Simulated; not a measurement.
# Cs2Y2Cd2Se6, r2SCAN: a self-consistent calculation at fixed positions

Program: an electronic-structure code (development build), plane waves with its own PAW datasets. The cell is disordered. It was generated, and needn't be a real material.

## Input

Lengths are in Å, energies in eV and positions fractional. Keys for the starting density, mixing and convergence are left out.

```yaml
crystal:
  lattice:
    - [7.132784, 1.273659, 1.114752]
    - [1.232665, 8.120877, 0.269842]
    - [0.071134, 1.933877, 6.940862]
  atoms:
    - { symbol: Cs, position: [0.060384, 0.422628, 0.52539] }
    - { symbol: Cs, position: [0.649183, 0.488309, 0.069646] }
    - { symbol: "Y", position: [0.440055, 0.640289, 0.535131] }
    - { symbol: "Y", position: [0.697279, 0.865276, 0.649736] }
    - { symbol: Cd, position: [0.458352, 0.116173, 0.28639] }
    - { symbol: Cd, position: [0.764824, 0.147208, 0.829913] }
    - { symbol: Se, position: [0.277892, 0.0303, 0.842174] }
    - { symbol: Se, position: [0.065174, 0.857416, 0.344837] }
    - { symbol: Se, position: [0.766297, 0.808444, 0.230503] }
    - { symbol: Se, position: [0.849805, 0.159362, 0.429434] }
    - { symbol: Se, position: [0.363157, 0.335804, 0.87872] }
    - { symbol: Se, position: [0.111026, 0.191781, 0.128445] }
kpoints:
  mp_grid: { grid: [3, 3, 3], shift: [0.5, 0.5, 0.0] }
magnetization:
  spin_polarized: false
scf:
  occupations: { method: cold, width: 0.0101 }
  lower_state_search: "off"
hamiltonian:
  pseudopotentials: { kind: paw }
  xc: r2scan
basis:
  ecutwfc: 500
```

## Result

- Free energy: -68498.6005 eV per cell, -5708.2167 eV per atom (its zero depends on the PAW datasets)
- Energy extrapolated to zero smearing: -68498.6005 eV per cell
- Valence electrons: 176
- k-points at the start of the run: 14
- Spin: not polarised

Electrons near each atom are the smooth valence density's integral over a sphere (radii in Å: Cs 1.40, Y 1.40, Cd 1.40, Se 1.40). The spheres may overlap, only waves up to 11 Å⁻¹ are summed, and the values aren't ionic charges.

| Atom | Electrons |
|---|---|
| Cs 1 | 6.72 |
| Cs 2 | 6.71 |
| Y 3 | 8.70 |
| Y 4 | 8.77 |
| Cd 5 | 18.63 |
| Cd 6 | 18.64 |
| Se 7 | 14.84 |
| Se 8 | 14.98 |
| Se 9 | 14.95 |
| Se 10 | 15.08 |
| Se 11 | 15.01 |
| Se 12 | 14.95 |

Long-wave Fourier components of the smooth valence density, as its integral over the cell times exp(-iG·r), in electrons:

| h k l | d, Å | Re | Im |
|---|---|---|---|
| 0 1 0 | 7.529 | 46.8 | -33.4 |
| 1 0 0 | 6.891 | -2.34 | 7.23 |
| 0 0 1 | 6.830 | -1.09 | -15.5 |
| 1 1 0 | 5.988 | -3.51 | 9.88 |
| 0 1 1 | 5.841 | 11.5 | -36.1 |
| 1 1 1 | 5.380 | -12.6 | 5.49 |
| 1 0 1 | 5.165 | -6.15 | -27.9 |
| 1 0 -1 | 4.588 | -13.5 | 2.34 |
| 0 1 -1 | 4.524 | -14.5 | -12.3 |
| 1 -1 0 | 4.494 | 20.2 | 4.21 |
| 1 1 -1 | 3.949 | -12.5 | -19.3 |
| 1 -1 -1 | 3.887 | 33.3 | -3.87 |
| 1 2 1 | 3.867 | 23.4 | 15.3 |
| 1 2 0 | 3.780 | -5.19 | -2.88 |

This state isn't known to be the ground state.
